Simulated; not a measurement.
# TaAl3, PBE: a self-consistent calculation at fixed positions

Program: an electronic-structure code (development build), plane waves with its own PAW datasets. The cell is strained, with displaced atoms. It was generated, and needn't be a real material.

## Input

Lengths are in Å, energies in eV and positions fractional. Keys for the starting density, mixing and convergence are left out.

```yaml
crystal:
  lattice:
    - [0.018409, 3.955342, 0.104195]
    - [3.705843, 0.018409, 0.020881]
    - [1.838913, 1.871046, -4.145813]
  atoms:
    - { symbol: Ta, position: [0.463035, 0.537255, 0.973699] }
    - { symbol: Al, position: [0.996204, 0.961932, 0.956618] }
    - { symbol: Al, position: [0.700405, 0.202071, 0.541209] }
    - { symbol: Al, position: [0.29621, 0.772924, 0.527782] }
kpoints:
  mp_grid: { grid: [5, 5, 4], shift: [0.0, 0.5, 0.5] }
magnetization:
  spin_polarized: false
scf:
  occupations: { method: fermi_dirac }
  lower_state_search: "off"
hamiltonian:
  pseudopotentials: { kind: paw }
  xc: pbe
basis:
  ecutwfc: 420
```

## Result

- Free energy: -11543.5063 eV per cell, -2885.8766 eV per atom (its zero depends on the PAW datasets)
- Energy extrapolated to zero smearing: -11543.4984 eV per cell
- Valence electrons: 22
- k-points at the start of the run: 50
- Spin: not polarised

Electrons near each atom are the smooth valence density's integral over a sphere (radii in Å: Ta 1.40, Al 1.40). The spheres may overlap, only waves up to 11 Å⁻¹ are summed, and the values aren't ionic charges.

| Atom | Electrons |
|---|---|
| Ta 1 | 11.56 |
| Al 2 | 2.61 |
| Al 3 | 2.60 |
| Al 4 | 2.69 |

Long-wave Fourier components of the smooth valence density, as its integral over the cell times exp(-iG·r), in electrons:

| h k l | d, Å | Re | Im |
|---|---|---|---|
| 0 0 1 | 4.204 | 7.55 | 2.53 |
| 1 0 0 | 3.652 | -7.60 | -1.89 |
| 1 0 1 | 3.504 | -5.84 | -2.96 |
| 0 1 0 | 3.404 | -6.19 | 2.11 |
| 0 1 1 | 3.377 | -7.16 | 1.02 |
| 1 1 1 | 2.715 | 5.50 | 1.24 |
| 1 -1 0 | 2.691 | 4.77 | 2.57 |
| 1 0 -1 | 2.346 | -4.44 | -0.26 |
| 1 1 0 | 2.329 | 4.66 | 0.00 |
| 1 -1 -1 | 2.296 | 4.28 | 1.31 |
| 0 1 -1 | 2.247 | -3.81 | 1.64 |
| 1 -1 1 | 2.237 | 3.23 | 2.45 |
| 1 1 2 | 2.236 | 3.81 | 1.35 |
| 1 0 2 | 2.230 | -3.46 | -2.14 |

This state isn't known to be the ground state.
